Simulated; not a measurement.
# Cu2N2, PBE: a self-consistent calculation at fixed positions

Program: an electronic-structure code (development build), plane waves with its own PAW datasets. The cell is a known structure type with other elements put in, at an estimated volume. It was generated, and needn't be a real material.

## Input

Lengths are in Å, energies in eV and positions fractional. Keys for the starting density, mixing and convergence are left out.

```yaml
crystal:
  lattice:
    - [1.5079072, 2.61177148, 0.0]
    - [-1.5079072, 2.61177148, 0.0]
    - [0.0, 0.0, 4.90566263]
  atoms:
    - { symbol: Cu, position: [0.66667, 0.66666, 0.0], spin: 1, spin_axis: [1.0, 0.0, 0.0] }
    - { symbol: Cu, position: [0.33334, 0.33333, 0.5], spin: 1, spin_axis: [1.0, 0.0, 0.0] }
    - { symbol: "N", position: [0.66667, 0.66666, 0.375] }
    - { symbol: "N", position: [0.33334, 0.33333, 0.875] }
kpoints:
  mp_grid: { grid: [7, 7, 4], shift: [0.0, 0.0, 0.5] }
magnetization:
  noncollinear: true
  spin_orbit: false
  spin_spiral: { q: [0.0, 0.0, 0.0] }
scf:
  occupations: { method: cold, width: 0.0216 }
hamiltonian:
  pseudopotentials: { kind: paw }
  xc: pbe
basis:
  ecutwfc: 420
```

## Result

- Free energy: -14013.8574 eV per cell, -3503.4643 eV per atom (its zero depends on the PAW datasets)
- Energy extrapolated to zero smearing: -14013.8575 eV per cell
- Valence electrons: 48
- k-points at the start of the run: 16
- Spin: spinor wavefunctions, with every site's spin moment under 0.01 μB

Electrons near each atom are the smooth valence density's integral over a sphere (radii in Å: Cu 1.40, N 1.02). The spheres may overlap, only waves up to 11 Å⁻¹ are summed, and the values aren't ionic charges.

| Atom | Electrons |
|---|---|
| Cu 1 | 19.92 |
| Cu 2 | 19.92 |
| N 3 | 5.04 |
| N 4 | 5.04 |

Long-wave Fourier components of the smooth valence density, as its integral over the cell times exp(-iG·r), in electrons:

| h k l | d, Å | Re | Im |
|---|---|---|---|
| 0 1 0 | 2.612 | -16.4 | 0.00 |
| 1 1 0 | 2.612 | -16.4 | 0.00 |
| 1 0 0 | 2.612 | -16.4 | 0.00 |
| 0 0 2 | 2.453 | 26.0 | 5.56 |
| 0 1 1 | 2.305 | 3.14 | 18.5 |
| 0 1 -1 | 2.305 | -3.14 | 18.5 |
| 1 0 1 | 2.305 | 3.14 | 18.5 |
| 1 0 -1 | 2.305 | -3.14 | 18.5 |
| 1 1 1 | 2.305 | -3.14 | -18.5 |
| 1 1 -1 | 2.305 | 3.14 | -18.5 |
| 0 1 2 | 1.788 | -10.3 | -1.62 |
| 0 1 -2 | 1.788 | -10.3 | 1.62 |
| 1 0 2 | 1.788 | -10.3 | -1.62 |
| 1 0 -2 | 1.788 | -10.3 | 1.62 |

This state isn't known to be the ground state.
